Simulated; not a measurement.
# Eu2Ge6P6, PBE: a self-consistent calculation at fixed positions

Program: an electronic-structure code (development build), plane waves with its own PAW datasets. The cell is a known structure type with other elements put in, then strained and with its atoms displaced. It was generated, and needn't be a real material.

## Input

Lengths are in Å, energies in eV and positions fractional. Keys for the starting density, mixing and convergence are left out.

```yaml
crystal:
  lattice:
    - [3.81064, 0.032709, 0.047217]
    - [0.075801, 8.401452, 0.17457]
    - [0.134481, 0.214548, 9.949958]
  atoms:
    - { symbol: Eu, position: [0.001361, 0.366428, 0.003976] }
    - { symbol: Eu, position: [0.990538, 0.63099, 0.500108] }
    - { symbol: Ge, position: [0.498454, 0.186438, 0.412279] }
    - { symbol: Ge, position: [0.507748, 0.812077, 0.913205] }
    - { symbol: Ge, position: [0.002528, 0.711363, 0.225016] }
    - { symbol: Ge, position: [0.003471, 0.297774, 0.726955] }
    - { symbol: Ge, position: [0.993562, 0.004068, 0.146659] }
    - { symbol: Ge, position: [0.003232, 0.001394, 0.646083] }
    - { symbol: P, position: [0.997461, 0.23745, 0.272785] }
    - { symbol: P, position: [0.005492, 0.768314, 0.775173] }
    - { symbol: P, position: [0.496253, 0.069154, 0.005142] }
    - { symbol: P, position: [0.499783, 0.932316, 0.507421] }
    - { symbol: P, position: [0.498091, 0.628145, 0.080734] }
    - { symbol: P, position: [0.50728, 0.369084, 0.576619] }
kpoints:
  mp_grid: { grid: [5, 2, 2], shift: [0.0, 0.5, 0.0] }
magnetization:
  spin_polarized: false
scf:
  occupations: { method: fermi_dirac }
  lower_state_search: "off"
hamiltonian:
  pseudopotentials: { kind: paw }
  xc: pbe
basis:
  ecutwfc: 420
```

## Result

- Free energy: -47826.8318 eV per cell, -3416.2023 eV per atom (its zero depends on the PAW datasets)
- Energy extrapolated to zero smearing: -47825.9135 eV per cell
- Valence electrons: 148
- k-points at the start of the run: 10
- Spin: not polarised

Electrons near each atom are the smooth valence density's integral over a sphere (radii in Å: Eu 1.40, Ge 1.40, P 1.39). The spheres may overlap, only waves up to 11 Å⁻¹ are summed, and the values aren't ionic charges.

| Atom | Electrons |
|---|---|
| Eu 1 | 14.79 |
| Eu 2 | 14.79 |
| Ge 3 | 13.23 |
| Ge 4 | 13.23 |
| Ge 5 | 12.91 |
| Ge 6 | 12.89 |
| Ge 7 | 13.06 |
| Ge 8 | 13.07 |
| P 9 | 4.60 |
| P 10 | 4.61 |
| P 11 | 4.54 |
| P 12 | 4.58 |
| P 13 | 4.67 |
| P 14 | 4.63 |

Long-wave Fourier components of the smooth valence density, as its integral over the cell times exp(-iG·r), in electrons:

| h k l | d, Å | Re | Im |
|---|---|---|---|
| 0 0 1 | 9.941 | 0.18 | -0.51 |
| 0 1 0 | 8.395 | 11.3 | -0.48 |
| 0 1 1 | 6.551 | 6.40 | 4.58 |
| 0 1 -1 | 6.285 | -6.15 | 5.15 |
| 0 0 2 | 4.971 | 12.4 | -13.9 |
| 0 1 2 | 4.358 | -10.8 | -8.72 |
| 0 1 -2 | 4.200 | -9.57 | 8.49 |
| 0 2 0 | 4.197 | -17.2 | 0.30 |
| 0 2 1 | 3.926 | -23.9 | 26.6 |
| 0 2 -1 | 3.810 | 21.9 | 25.0 |
| 1 0 0 | 3.809 | 39.5 | 0.81 |
| 1 0 1 | 3.588 | 0.47 | -0.24 |
| 1 0 -1 | 3.527 | -0.15 | 0.16 |
| 1 1 0 | 3.491 | -8.93 | -0.36 |

This state isn't known to be the ground state.
